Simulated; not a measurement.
# TiF3, PBE +U: a self-consistent calculation at fixed positions

Program: an electronic-structure code (development build), plane waves with its own PAW datasets. The cell is a known structure type with other elements put in, at an estimated volume. It was generated, and needn't be a real material.

## Input

Lengths are in Å, energies in eV and positions fractional. Keys for the starting density, mixing and convergence are left out.

```yaml
crystal:
  lattice:
    - [3.9172773, 0.0, 0.0]
    - [0.0, 3.9172773, 0.0]
    - [0.0, 0.0, 3.9172773]
  symmetry: { detect: false, time_reversal: true }
  atoms:
    - { symbol: Ti, position: [0.0, 0.0, 0.0], spin: 1.0 }
    - { symbol: F, position: [0.5, 0.0, 0.0] }
    - { symbol: F, position: [0.0, 0.5, 0.0] }
    - { symbol: F, position: [0.0, 0.0, 0.5] }
kpoints:
  mp_grid: { grid: [5, 5, 5], shift: [0.5, 0.5, 0.5] }
magnetization:
  spin_polarized: true
scf:
  occupations: { method: fermi_dirac, width: 0.0341 }
  lower_state_search: "off"
hamiltonian:
  pseudopotentials: { kind: paw }
  xc: pbe
  hubbard:
    projectors: all-electron-ortho-atomic
    sites: [{ l: d, u_eff: 3.19, site: 0 }]
basis:
  ecutwfc: 420
```

## Result

- Free energy: -4927.8722 eV per cell, -1231.9681 eV per atom (its zero depends on the PAW datasets)
- Energy extrapolated to zero smearing: -4927.8722 eV per cell
- Valence electrons: 33
- k-points at the start of the run: 63
- Spin: collinear
- Total spin moment of the cell: about 1.0 μB

Electrons near each atom are the smooth valence density's integral over a sphere (radii in Å: Ti 1.40, F 0.96). The spheres may overlap, only waves up to 11 Å⁻¹ are summed, and the values aren't ionic charges. The spin moments are the program's own, from other spheres that don't overlap.

| Atom | Electrons | Spin moment, μB |
|---|---|---|
| Ti 1 | 11.56 | 0.72 |
| F 2 | 6.78 | 0.00 |
| F 3 | 6.78 | 0.00 |
| F 4 | 6.78 | 0.02 |

Eigenvalues of the Hubbard occupation matrices (spin up; spin down):

- Ti 1 3d: 0.09 0.10 0.17 0.18 0.98; 0.07 0.08 0.08 0.17 0.17

Long-wave Fourier components of the smooth valence density, as its integral over the cell times exp(-iG·r), in electrons:

| h k l | d, Å | Re | Im |
|---|---|---|---|
| 0 0 1 | 3.917 | 14.5 | 0.00 |
| 0 1 0 | 3.917 | 14.5 | 0.00 |
| 1 0 0 | 3.917 | 14.5 | 0.00 |
| 0 1 1 | 2.770 | 1.44 | 0.00 |
| 0 1 -1 | 2.770 | 1.44 | 0.00 |
| 1 0 1 | 2.770 | 1.44 | 0.00 |
| 1 0 -1 | 2.770 | 1.44 | 0.00 |
| 1 1 0 | 2.770 | 1.61 | 0.00 |
| 1 -1 0 | 2.770 | 1.36 | 0.00 |
| 1 1 1 | 2.262 | -7.90 | 0.00 |
| 1 1 -1 | 2.262 | -7.90 | 0.00 |
| 1 -1 1 | 2.262 | -8.02 | 0.00 |
| 1 -1 -1 | 2.262 | -8.02 | 0.00 |
| 0 0 2 | 1.959 | 16.4 | 0.00 |

This state isn't known to be the ground state.
